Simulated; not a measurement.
# Cl10Li2Dy4, r2SCAN: a self-consistent calculation at fixed positions

Program: an electronic-structure code (development build), plane waves with its own PAW datasets. The cell is a known structure type with other elements put in, at an estimated volume. It was generated, and needn't be a real material.

## Input

Lengths are in Å, energies in eV and positions fractional. Keys for the starting density, mixing and convergence are left out.

```yaml
crystal:
  lattice:
    - [0.0, 6.71484, 0.0]
    - [7.929842, -3.35742, 0.0]
    - [0.730256, 0.0, -7.381364]
  atoms:
    - { symbol: Cl, position: [0.0706, 0.0, 0.75] }
    - { symbol: Cl, position: [0.9294, 0.0, 0.25] }
    - { symbol: Li, position: [0.5, 0.5, 0.0] }
    - { symbol: Li, position: [0.0, 0.5, 0.5] }
    - { symbol: Cl, position: [0.53083, 0.81786, 0.9273] }
    - { symbol: Cl, position: [0.71297, 0.18214, 0.5727] }
    - { symbol: Cl, position: [0.46917, 0.18214, 0.0727] }
    - { symbol: Cl, position: [0.28703, 0.81786, 0.4273] }
    - { symbol: Dy, position: [0.67104, 0.79178, 0.57075] }
    - { symbol: Dy, position: [0.87926, 0.20822, 0.92925] }
    - { symbol: Dy, position: [0.32896, 0.20822, 0.42925] }
    - { symbol: Dy, position: [0.12074, 0.79178, 0.07075] }
    - { symbol: Cl, position: [0.2912, 0.4398, 0.6841] }
    - { symbol: Cl, position: [0.8514, 0.5602, 0.8159] }
    - { symbol: Cl, position: [0.7088, 0.5602, 0.3159] }
    - { symbol: Cl, position: [0.1486, 0.4398, 0.1841] }
kpoints:
  mp_grid: { grid: [3, 3, 3], shift: [0.0, 0.0, 0.5] }
magnetization:
  spin_polarized: false
scf:
  occupations: { method: fermi_dirac }
  lower_state_search: standard
hamiltonian:
  pseudopotentials: { kind: paw }
  xc: r2scan
basis:
  ecutwfc: 500
```

## Result

- Free energy: -53738.0205 eV per cell, -3358.6263 eV per atom (its zero depends on the PAW datasets)
- Energy extrapolated to zero smearing: -53737.2656 eV per cell
- Valence electrons: 156
- k-points at the start of the run: 10
- Spin: not polarised

Electrons near each atom are the smooth valence density's integral over a sphere (radii in Å: Cl 1.28, Li 1.40, Dy 1.40). The spheres may overlap, only waves up to 11 Å⁻¹ are summed, and the values aren't ionic charges.

| Atom | Electrons |
|---|---|
| Cl 1 | 6.27 |
| Cl 2 | 6.27 |
| Li 3 | 2.51 |
| Li 4 | 2.51 |
| Cl 5 | 6.26 |
| Cl 6 | 6.26 |
| Cl 7 | 6.26 |
| Cl 8 | 6.26 |
| Dy 9 | 17.81 |
| Dy 10 | 17.81 |
| Dy 11 | 17.81 |
| Dy 12 | 17.81 |
| Cl 13 | 6.25 |
| Cl 14 | 6.25 |
| Cl 15 | 6.25 |
| Cl 16 | 6.25 |

Long-wave Fourier components of the smooth valence density, as its integral over the cell times exp(-iG·r), in electrons:

| h k l | d, Å | Re | Im |
|---|---|---|---|
| 0 1 0 | 7.891 | 13.3 | 0.00 |
| 1 0 0 | 6.179 | 8.96 | 0.00 |
| 1 -1 0 | 6.179 | 8.96 | 0.00 |
| 1 0 1 | 4.830 | 5.86 | 0.00 |
| 1 -1 -1 | 4.830 | -5.86 | 0.00 |
| 1 0 -1 | 4.651 | 47.4 | 0.00 |
| 1 -1 1 | 4.651 | -47.4 | 0.00 |
| 1 1 0 | 4.141 | -2.17 | 0.00 |
| 1 -2 0 | 4.141 | -2.17 | 0.00 |
| 0 2 0 | 3.946 | -36.7 | 0.00 |
| 1 1 1 | 3.737 | 48.1 | 0.00 |
| 1 -2 -1 | 3.737 | -48.1 | 0.00 |
| 0 0 2 | 3.691 | 30.0 | 0.00 |
| 1 1 -1 | 3.498 | 27.2 | 0.00 |

This state isn't known to be the ground state.
